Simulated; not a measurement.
# Cd4Pd4Eu4, PBEsol: a self-consistent calculation at fixed positions

Program: an electronic-structure code (development build), plane waves with its own PAW datasets. The cell is strained, with displaced atoms. It was generated, and needn't be a real material.

## Input

Lengths are in Å, energies in eV and positions fractional. Keys for the starting density, mixing and convergence are left out.

```yaml
crystal:
  lattice:
    - [7.594412, -0.099209, -0.045725]
    - [-0.058496, 4.56062, 0.019971]
    - [-0.052946, 0.039221, 8.747347]
  atoms:
    - { symbol: Cd, position: [0.14993, 0.247875, 0.060053] }
    - { symbol: Cd, position: [0.366782, 0.723614, 0.57186] }
    - { symbol: Cd, position: [0.656906, 0.240435, 0.442282] }
    - { symbol: Cd, position: [0.861943, 0.757016, 0.939467] }
    - { symbol: Pd, position: [0.262405, 0.258091, 0.362929] }
    - { symbol: Pd, position: [0.232903, 0.775665, 0.876362] }
    - { symbol: Pd, position: [0.76416, 0.263239, 0.123805] }
    - { symbol: Pd, position: [0.725774, 0.747247, 0.626103] }
    - { symbol: Eu, position: [0.018693, 0.229756, 0.674911] }
    - { symbol: Eu, position: [0.464614, 0.748046, 0.177046] }
    - { symbol: Eu, position: [0.511313, 0.258321, 0.818637] }
    - { symbol: Eu, position: [0.942755, 0.728791, 0.317197] }
kpoints:
  mp_grid: { grid: [3, 4, 2], shift: [0.0, 0.0, 0.0] }
magnetization:
  spin_polarized: false
scf:
  occupations: { method: fermi_dirac, width: 0.0231 }
  lower_state_search: "off"
hamiltonian:
  pseudopotentials: { kind: paw }
  xc: pbesol
basis:
  ecutwfc: 420
```

## Result

- Free energy: -94998.1650 eV per cell, -7916.5138 eV per atom (its zero depends on the PAW datasets)
- Energy extrapolated to zero smearing: -94997.8949 eV per cell
- Valence electrons: 220
- k-points at the start of the run: 14
- Spin: not polarised

Electrons near each atom are the smooth valence density's integral over a sphere (radii in Å: Cd 1.40, Pd 1.40, Eu 1.40). The spheres may overlap, only waves up to 11 Å⁻¹ are summed, and the values aren't ionic charges.

| Atom | Electrons |
|---|---|
| Cd 1 | 18.77 |
| Cd 2 | 18.75 |
| Cd 3 | 18.77 |
| Cd 4 | 18.75 |
| Pd 5 | 17.15 |
| Pd 6 | 17.22 |
| Pd 7 | 17.19 |
| Pd 8 | 17.22 |
| Eu 9 | 14.65 |
| Eu 10 | 14.66 |
| Eu 11 | 14.67 |
| Eu 12 | 14.67 |

Long-wave Fourier components of the smooth valence density, as its integral over the cell times exp(-iG·r), in electrons:

| h k l | d, Å | Re | Im |
|---|---|---|---|
| 0 0 1 | 8.747 | 1.61 | 0.63 |
| 1 0 0 | 7.592 | -0.99 | 2.03 |
| 1 0 -1 | 5.768 | 19.2 | -3.82 |
| 1 0 1 | 5.700 | 23.1 | -7.56 |
| 0 1 0 | 4.559 | -1.57 | -0.35 |
| 0 0 2 | 4.373 | 12.7 | -3.29 |
| 0 1 1 | 4.057 | -18.2 | 4.60 |
| 0 1 -1 | 4.029 | 24.9 | -3.14 |
| 1 -1 0 | 3.954 | 5.08 | 1.43 |
| 1 1 0 | 3.865 | 0.49 | -2.58 |
| 1 0 -2 | 3.809 | -11.5 | -0.47 |
| 2 0 0 | 3.796 | -26.6 | 7.48 |
| 1 0 2 | 3.770 | 14.9 | 6.28 |
| 1 -1 -1 | 3.622 | 3.10 | -9.92 |

This state isn't known to be the ground state.
